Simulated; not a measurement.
# Cu4Si4Gd2, PBE +U: a self-consistent calculation at fixed positions

Program: an electronic-structure code (development build), plane waves with its own PAW datasets. The cell matches entry 1537732 of the Crystallography Open Database, at 0.971 times its volume per atom.

## Input

Lengths are in Å, energies in eV and positions fractional. Keys for the starting density, mixing and convergence are left out.

```yaml
crystal:
  lattice:
    - [0.0, 0.0, 9.89359857]
    - [-3.88298745, 3.88298745, 0.0]
    - [1.94149373, 1.94149373, -4.94679929]
  atoms:
    - { symbol: Cu, position: [0.0, 0.75, 0.5] }
    - { symbol: Cu, position: [0.5, 0.25, 0.5] }
    - { symbol: Cu, position: [0.0, 0.25, 0.5] }
    - { symbol: Cu, position: [0.5, 0.75, 0.5] }
    - { symbol: Si, position: [0.368, 0.0, 0.0] }
    - { symbol: Si, position: [0.868, 0.5, 0.0] }
    - { symbol: Si, position: [0.132, 0.5, 0.0] }
    - { symbol: Si, position: [0.632, 0.0, 0.0] }
    - { symbol: Gd, position: [0.0, 0.0, 0.0] }
    - { symbol: Gd, position: [0.5, 0.5, 0.0] }
kpoints:
  mp_grid: { grid: [4, 4, 7], shift: [0.5, 0.0, 0.0] }
magnetization:
  spin_polarized: true
scf:
  occupations: { method: fermi_dirac, width: 0.092 }
hamiltonian:
  pseudopotentials: { kind: paw }
  xc: pbe
  hubbard:
    projectors: all-electron-ortho-atomic
    sites:
      - { species: Cu, l: d, u_eff: 1.75 }
      - { species: Gd, l: f, u_eff: 3.81 }
basis:
  ecutwfc: 420
```

## Result

- Free energy: -47711.9151 eV per cell, -4771.1915 eV per atom (its zero depends on the PAW datasets)
- Energy extrapolated to zero smearing: -47711.8840 eV per cell
- Valence electrons: 128
- k-points at the start of the run: 42
- Spin: collinear
- Total spin moment of the cell: about 14.2 μB

Electrons near each atom are the smooth valence density's integral over a sphere (radii in Å: Cu 1.40, Si 1.40, Gd 1.40). The spheres may overlap, only waves up to 11 Å⁻¹ are summed, and the values aren't ionic charges. The spin moments are the program's own, from other spheres that don't overlap.

| Atom | Electrons | Spin moment, μB |
|---|---|---|
| Cu 1 | 19.23 | -0.01 |
| Cu 2 | 19.23 | -0.01 |
| Cu 3 | 19.23 | -0.01 |
| Cu 4 | 19.23 | -0.01 |
| Si 5 | 3.78 | -0.02 |
| Si 6 | 3.78 | -0.02 |
| Si 7 | 3.78 | -0.02 |
| Si 8 | 3.78 | -0.02 |
| Gd 9 | 15.81 | 7.05 |
| Gd 10 | 15.81 | 7.05 |

Long-wave Fourier components of the smooth valence density, as its integral over the cell times exp(-iG·r), in electrons:

| h k l | d, Å | Re | Im |
|---|---|---|---|
| 2 0 -1 | 4.947 | -40.6 | 0.00 |
| 1 1 0 | 3.615 | 19.4 | 0.00 |
| 1 1 -1 | 3.615 | 19.4 | 0.00 |
| 1 -1 0 | 3.615 | 19.4 | 0.00 |
| 1 -1 -1 | 3.615 | 19.4 | 0.00 |
| 0 0 1 | 2.746 | -33.6 | 0.00 |
| 0 2 0 | 2.746 | -33.6 | 0.00 |
| 3 1 -2 | 2.514 | 19.2 | 0.00 |
| 3 1 -1 | 2.514 | 19.2 | 0.00 |
| 3 -1 -2 | 2.514 | 19.2 | 0.00 |
| 3 -1 -1 | 2.514 | 19.2 | 0.00 |
| 4 0 -2 | 2.473 | 67.5 | 0.00 |
| 2 0 0 | 2.401 | 67.9 | 0.00 |
| 2 0 -2 | 2.401 | 67.9 | 0.00 |

This state isn't known to be the ground state.
